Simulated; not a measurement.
# Hg2Si2, r2SCAN: a self-consistent calculation at fixed positions

Program: an electronic-structure code (development build), plane waves with its own PAW datasets. The cell is a known structure type with other elements put in, at an estimated volume. It was generated, and needn't be a real material.

## Input

Lengths are in Å, energies in eV and positions fractional. Keys for the starting density, mixing and convergence are left out.

```yaml
crystal:
  lattice:
    - [1.847878, 3.200616, 0.0]
    - [-1.847878, 3.200616, 0.0]
    - [0.0, 0.0, 5.894302]
  atoms:
    - { symbol: Hg, position: [0.33333, 0.33334, 0.0] }
    - { symbol: Hg, position: [0.66666, 0.66667, 0.5] }
    - { symbol: Si, position: [0.33333, 0.33334, 0.385] }
    - { symbol: Si, position: [0.66666, 0.66667, 0.885] }
kpoints:
  mp_grid: { grid: [6, 6, 3], shift: [0.0, 0.0, 0.0] }
magnetization:
  spin_polarized: false
scf:
  occupations: { method: fermi_dirac }
  lower_state_search: "off"
hamiltonian:
  pseudopotentials: { kind: paw }
  xc: r2scan
basis:
  ecutwfc: 500
```

## Result

- Free energy: -28927.0862 eV per cell, -7231.7715 eV per atom (its zero depends on the PAW datasets)
- Energy extrapolated to zero smearing: -28927.0666 eV per cell
- Valence electrons: 48
- k-points at the start of the run: 14
- Spin: not polarised

Electrons near each atom are the smooth valence density's integral over a sphere (radii in Å: Hg 1.40, Si 1.40). The spheres may overlap, only waves up to 11 Å⁻¹ are summed, and the values aren't ionic charges.

| Atom | Electrons |
|---|---|
| Hg 1 | 19.40 |
| Hg 2 | 19.40 |
| Si 3 | 4.40 |
| Si 4 | 4.40 |

Long-wave Fourier components of the smooth valence density, as its integral over the cell times exp(-iG·r), in electrons:

| h k l | d, Å | Re | Im |
|---|---|---|---|
| 0 1 0 | 3.201 | -14.3 | 0.00 |
| 1 0 0 | 3.201 | -14.3 | 0.00 |
| 1 1 0 | 3.201 | -14.3 | 0.00 |
| 0 0 2 | 2.947 | 24.8 | 2.02 |
| 0 1 1 | 2.813 | -1.00 | -19.2 |
| 0 1 -1 | 2.813 | 1.00 | -19.2 |
| 1 0 1 | 2.813 | -1.00 | -19.2 |
| 1 0 -1 | 2.813 | 1.00 | -19.2 |
| 1 1 1 | 2.813 | 1.00 | 19.2 |
| 1 1 -1 | 2.813 | -1.00 | 19.2 |
| 0 1 2 | 2.168 | -8.69 | -0.21 |
| 0 1 -2 | 2.168 | -8.69 | 0.21 |
| 1 0 2 | 2.168 | -8.69 | -0.21 |
| 1 0 -2 | 2.168 | -8.69 | 0.21 |

This state isn't known to be the ground state.
